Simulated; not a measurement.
# Sb2NdNi2, r2SCAN: a self-consistent calculation at fixed positions

Program: an electronic-structure code (development build), plane waves with its own PAW datasets. The cell matches entry 1538980 of the Crystallography Open Database, at 1.049 times its volume per atom.

## Input

Lengths are in Å, energies in eV and positions fractional. Keys for the starting density, mixing and convergence are left out.

```yaml
crystal:
  lattice:
    - [-2.18208496, 2.18208496, 5.0322588]
    - [2.18208496, -2.18208496, 5.0322588]
    - [2.18208496, 2.18208496, -5.0322588]
  atoms:
    - { symbol: Sb, position: [0.375, 0.375, 0.0] }
    - { symbol: Sb, position: [0.625, 0.625, 0.0] }
    - { symbol: Nd, position: [0.0, 0.0, 0.0], spin: 3.0 }
    - { symbol: Ni, position: [0.75, 0.25, 0.5], spin: 2.0 }
    - { symbol: Ni, position: [0.25, 0.75, 0.5], spin: 2.0 }
kpoints:
  mp_grid: { grid: [5, 5, 6], shift: [0.0, 0.0, 0.0] }
magnetization:
  spin_polarized: true
scf:
  occupations: { method: fermi_dirac }
hamiltonian:
  pseudopotentials: { kind: paw }
  xc: r2scan
basis:
  ecutwfc: 500
```

## Result

- Free energy: -32036.8202 eV per cell, -6407.3640 eV per atom (its zero depends on the PAW datasets)
- Energy extrapolated to zero smearing: -32036.7585 eV per cell
- Valence electrons: 80
- k-points at the start of the run: 76 (the crystal's symmetry wasn't imposed)
- Spin: collinear
- Total spin moment of the cell: about 3.4 μB

Electrons near each atom are the smooth valence density's integral over a sphere (radii in Å: Sb 1.40, Nd 1.40, Ni 1.38). The spheres may overlap, only waves up to 11 Å⁻¹ are summed, and the values aren't ionic charges. The spin moments are the program's own, from other spheres that don't overlap.

| Atom | Electrons | Spin moment, μB |
|---|---|---|
| Sb 1 | 13.52 | -0.01 |
| Sb 2 | 13.52 | -0.01 |
| Nd 3 | 11.56 | 3.37 |
| Ni 4 | 17.83 | -0.02 |
| Ni 5 | 17.83 | -0.02 |

Long-wave Fourier components of the smooth valence density, as its integral over the cell times exp(-iG·r), in electrons:

| h k l | d, Å | Re | Im |
|---|---|---|---|
| 1 1 -1 | 5.032 | -22.1 | 0.00 |
| 0 1 0 | 4.004 | -6.55 | 0.00 |
| 0 1 -1 | 4.004 | -6.54 | 0.00 |
| 1 0 0 | 4.004 | -6.55 | 0.00 |
| 1 0 -1 | 4.004 | -6.55 | 0.00 |
| 0 0 1 | 3.086 | -2.82 | 0.00 |
| 1 -1 0 | 3.086 | -2.82 | 0.00 |
| 1 2 -2 | 2.660 | 16.9 | 0.00 |
| 1 2 -1 | 2.660 | 16.9 | 0.00 |
| 2 1 -2 | 2.660 | 16.9 | 0.00 |
| 2 1 -1 | 2.660 | 16.9 | 0.00 |
| 0 2 -1 | 2.631 | 31.0 | 0.00 |
| 1 1 0 | 2.631 | 31.0 | 0.00 |
| 1 1 -2 | 2.631 | 31.0 | 0.00 |

A later search on this cell and these settings reached a state 1.8 meV per atom lower, so the state above isn't the ground state. An open f shell has many self-consistent states, and a run often ends in a higher one.
